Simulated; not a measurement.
# ScP3Hg4, a composed functional: a self-consistent calculation at fixed positions

Program: an electronic-structure code (development build), plane waves with its own PAW datasets. The cell is a known structure type with other elements put in, then strained and with its atoms displaced. It was generated, and needn't be a real material.

## Input

Lengths are in Å, energies in eV and positions fractional. Keys for the starting density, mixing and convergence are left out.

```yaml
crystal:
  lattice:
    - [4.146188, 0.105578, 0.10206]
    - [0.105578, 4.392925, 0.030298]
    - [0.258132, 0.076631, 10.556362]
  atoms:
    - { symbol: Sc, position: [0.016442, 0.993084, 0.494879] }
    - { symbol: P, position: [0.498546, 0.49529, 0.278569] }
    - { symbol: P, position: [0.494576, 0.496057, 0.714189] }
    - { symbol: P, position: [0.030369, 0.001344, 0.005126] }
    - { symbol: Hg, position: [0.962424, 0.498134, 0.163159] }
    - { symbol: Hg, position: [0.458924, 0.97843, 0.14957] }
    - { symbol: Hg, position: [0.008675, 0.497824, 0.846748] }
    - { symbol: Hg, position: [0.507368, 0.972916, 0.853533] }
kpoints:
  mp_grid: { grid: [3, 3, 1], shift: [0, 0, 0] }
magnetization:
  spin_polarized: false
scf:
  occupations: { method: fermi_dirac }
hamiltonian:
  pseudopotentials: { kind: paw }
  xc:
    exchange: hjs_pbesol
    correlation: pbesol
    exx: { coeff: 0.279, omega: 0.244 }
basis:
  ecutwfc: 420
```

## Result

The hybrid ran on the mesh above. Its free energy and density were then corrected to a 4×4×2 mesh, by adding the change that a PBEsol run showed between the two meshes.

- Free energy: -59204.2523 eV per cell, -7400.5315 eV per atom (its zero depends on the PAW datasets)
- Valence electrons: 106
- k-points at the start of the run: 5
- Spin: not polarised

Electrons near each atom are the smooth valence density's integral over a sphere (radii in Å: Sc 1.40, P 1.39, Hg 1.40). The spheres may overlap, only waves up to 11 Å⁻¹ are summed, and the values aren't ionic charges.

| Atom | Electrons |
|---|---|
| Sc 1 | 9.01 |
| P 2 | 4.72 |
| P 3 | 4.47 |
| P 4 | 4.73 |
| Hg 5 | 18.89 |
| Hg 6 | 18.82 |
| Hg 7 | 18.77 |
| Hg 8 | 18.74 |

Long-wave Fourier components of the smooth valence density, as its integral over the cell times exp(-iG·r), in electrons:

| h k l | d, Å | Re | Im |
|---|---|---|---|
| 0 0 1 | 10.546 | 36.2 | -1.38 |
| 0 0 2 | 5.273 | -17.7 | 1.07 |
| 0 1 0 | 4.389 | 4.24 | 4.55 |
| 1 0 0 | 4.139 | 4.46 | -1.92 |
| 0 1 1 | 4.070 | -2.43 | 2.19 |
| 0 1 -1 | 4.034 | -1.68 | 2.26 |
| 1 0 1 | 3.918 | -4.79 | -0.88 |
| 1 0 -1 | 3.791 | -4.87 | 0.43 |
| 0 0 3 | 3.515 | -55.8 | 2.63 |
| 0 1 2 | 3.394 | 16.0 | -0.80 |
| 0 1 -2 | 3.353 | 16.7 | -0.50 |
| 1 0 2 | 3.335 | 9.11 | -0.44 |
| 1 0 -2 | 3.182 | 9.23 | -2.13 |
| 1 1 0 | 3.087 | -37.9 | -9.70 |

This state isn't known to be the ground state.
